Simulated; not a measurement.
# Pd2InLu, r2SCAN +U: a self-consistent calculation at fixed positions

Program: an electronic-structure code (development build), plane waves with its own PAW datasets. The cell is a known structure type with other elements put in, then strained and with its atoms displaced. It was generated, and needn't be a real material.

## Input

Lengths are in Å, energies in eV and positions fractional. Keys for the starting density, mixing and convergence are left out.

```yaml
crystal:
  lattice:
    - [-0.011532, 3.305602, 3.323769]
    - [3.307561, 0.01028, 3.301957]
    - [3.332783, 3.309012, -0.014942]
  atoms:
    - { symbol: Pd, position: [0.198227, 0.278028, 0.202974] }
    - { symbol: Pd, position: [0.721551, 0.807254, 0.74679] }
    - { symbol: In, position: [0.017982, 0.975644, 0.97262] }
    - { symbol: Lu, position: [0.465728, 0.463242, 0.563443] }
kpoints:
  mp_grid: { grid: [5, 5, 5], shift: [0.5, 0.0, 0.0] }
magnetization:
  spin_polarized: false
scf:
  occupations: { method: fermi_dirac, width: 0.0892 }
  lower_state_search: "off"
hamiltonian:
  pseudopotentials: { kind: paw }
  xc: r2scan
  hubbard:
    projectors: all-electron-ortho-atomic
    sites: [{ species: Pd, l: d, u_eff: 3.31 }]
basis:
  ecutwfc: 500
```

## Result

- Free energy: -34327.7473 eV per cell, -8581.9368 eV per atom (its zero depends on the PAW datasets)
- Energy extrapolated to zero smearing: -34327.7232 eV per cell
- Valence electrons: 74
- k-points at the start of the run: 63
- Spin: not polarised

Electrons near each atom are the smooth valence density's integral over a sphere (radii in Å: Pd 1.40, In 1.40, Lu 1.40). The spheres may overlap, only waves up to 11 Å⁻¹ are summed, and the values aren't ionic charges.

| Atom | Electrons |
|---|---|
| Pd 1 | 17.56 |
| Pd 2 | 17.56 |
| In 3 | 11.64 |
| Lu 4 | 23.06 |

Eigenvalues of the Hubbard occupation matrices (for one spin):

- Pd 1 4d: 0.94 0.94 0.94 0.96 0.96
- Pd 2 4d: 0.94 0.94 0.95 0.95 0.96

Long-wave Fourier components of the smooth valence density, as its integral over the cell times exp(-iG·r), in electrons:

| h k l | d, Å | Re | Im |
|---|---|---|---|
| 0 0 1 | 3.846 | -5.16 | 9.71 |
| 1 0 0 | 3.841 | -7.97 | -4.67 |
| 1 1 1 | 3.823 | -18.6 | -0.17 |
| 0 1 0 | 3.807 | -7.44 | -3.73 |
| 0 1 1 | 3.326 | 1.19 | 2.33 |
| 1 1 0 | 3.320 | -0.38 | 8.59 |
| 1 0 1 | 3.302 | 3.38 | -12.7 |
| 1 0 -1 | 2.363 | 36.0 | 8.47 |
| 1 1 2 | 2.348 | 35.0 | 2.12 |
| 2 1 1 | 2.344 | 35.6 | 10.9 |
| 0 1 -1 | 2.339 | 34.1 | 0.80 |
| 1 -1 0 | 2.338 | 35.9 | 7.37 |
| 1 2 1 | 2.337 | 36.1 | 3.90 |
| 0 1 2 | 2.012 | -11.9 | 8.79 |

This state isn't known to be the ground state.
